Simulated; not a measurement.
# La2Cs2B2, r2SCAN: a self-consistent calculation at fixed positions

Program: an electronic-structure code (development build), plane waves with its own PAW datasets. The cell is a known structure type with other elements put in, at an estimated volume. It was generated, and needn't be a real material.

## Input

Lengths are in Å, energies in eV and positions fractional. Keys for the starting density, mixing and convergence are left out.

```yaml
crystal:
  lattice:
    - [4.866303, 0.0, 0.0]
    - [-2.433151, 4.214344, 0.0]
    - [0.0, 0.0, 9.303595]
  atoms:
    - { symbol: La, position: [0.0, 0.0, 0.0] }
    - { symbol: La, position: [0.0, 0.0, 0.5] }
    - { symbol: Cs, position: [0.3333, 0.6667, 0.25] }
    - { symbol: Cs, position: [0.6666, 0.3333, 0.75] }
    - { symbol: B, position: [0.3333, 0.6667, 0.75] }
    - { symbol: B, position: [0.6666, 0.3333, 0.25] }
kpoints:
  mp_grid: { grid: [4, 4, 2], shift: [0.0, 0.0, 0.5] }
magnetization:
  spin_polarized: false
scf:
  occupations: { method: fermi_dirac }
  lower_state_search: "off"
hamiltonian:
  pseudopotentials: { kind: paw }
  xc: r2scan
basis:
  ecutwfc: 500
```

## Result

- Free energy: -24205.7683 eV per cell, -4034.2947 eV per atom (its zero depends on the PAW datasets)
- Energy extrapolated to zero smearing: -24205.6711 eV per cell
- Valence electrons: 46
- k-points at the start of the run: 7
- Spin: not polarised

Electrons near each atom are the smooth valence density's integral over a sphere (radii in Å: La 1.40, Cs 1.40, B 1.15). The spheres may overlap, only waves up to 11 Å⁻¹ are summed, and the values aren't ionic charges.

| Atom | Electrons |
|---|---|
| La 1 | 8.10 |
| La 2 | 8.10 |
| Cs 3 | 6.79 |
| Cs 4 | 6.79 |
| B 5 | 2.22 |
| B 6 | 2.22 |

Long-wave Fourier components of the smooth valence density, as its integral over the cell times exp(-iG·r), in electrons:

| h k l | d, Å | Re | Im |
|---|---|---|---|
| 0 0 2 | 4.652 | -2.17 | 0.00 |
| 0 1 0 | 4.214 | 5.30 | 0.00 |
| 1 0 0 | 4.214 | 5.30 | 0.00 |
| 1 -1 0 | 4.214 | 5.30 | 0.00 |
| 0 1 1 | 3.839 | 4.21 | 0.00 |
| 0 1 -1 | 3.839 | -4.21 | 0.00 |
| 1 0 1 | 3.839 | -4.21 | 0.00 |
| 1 0 -1 | 3.839 | 4.21 | 0.00 |
| 1 -1 1 | 3.839 | 4.21 | 0.00 |
| 1 -1 -1 | 3.839 | -4.21 | 0.00 |
| 0 1 2 | 3.123 | 12.9 | 0.00 |
| 0 1 -2 | 3.123 | 12.9 | 0.00 |
| 1 0 2 | 3.123 | 12.9 | 0.00 |
| 1 0 -2 | 3.123 | 12.9 | 0.00 |

This state isn't known to be the ground state.
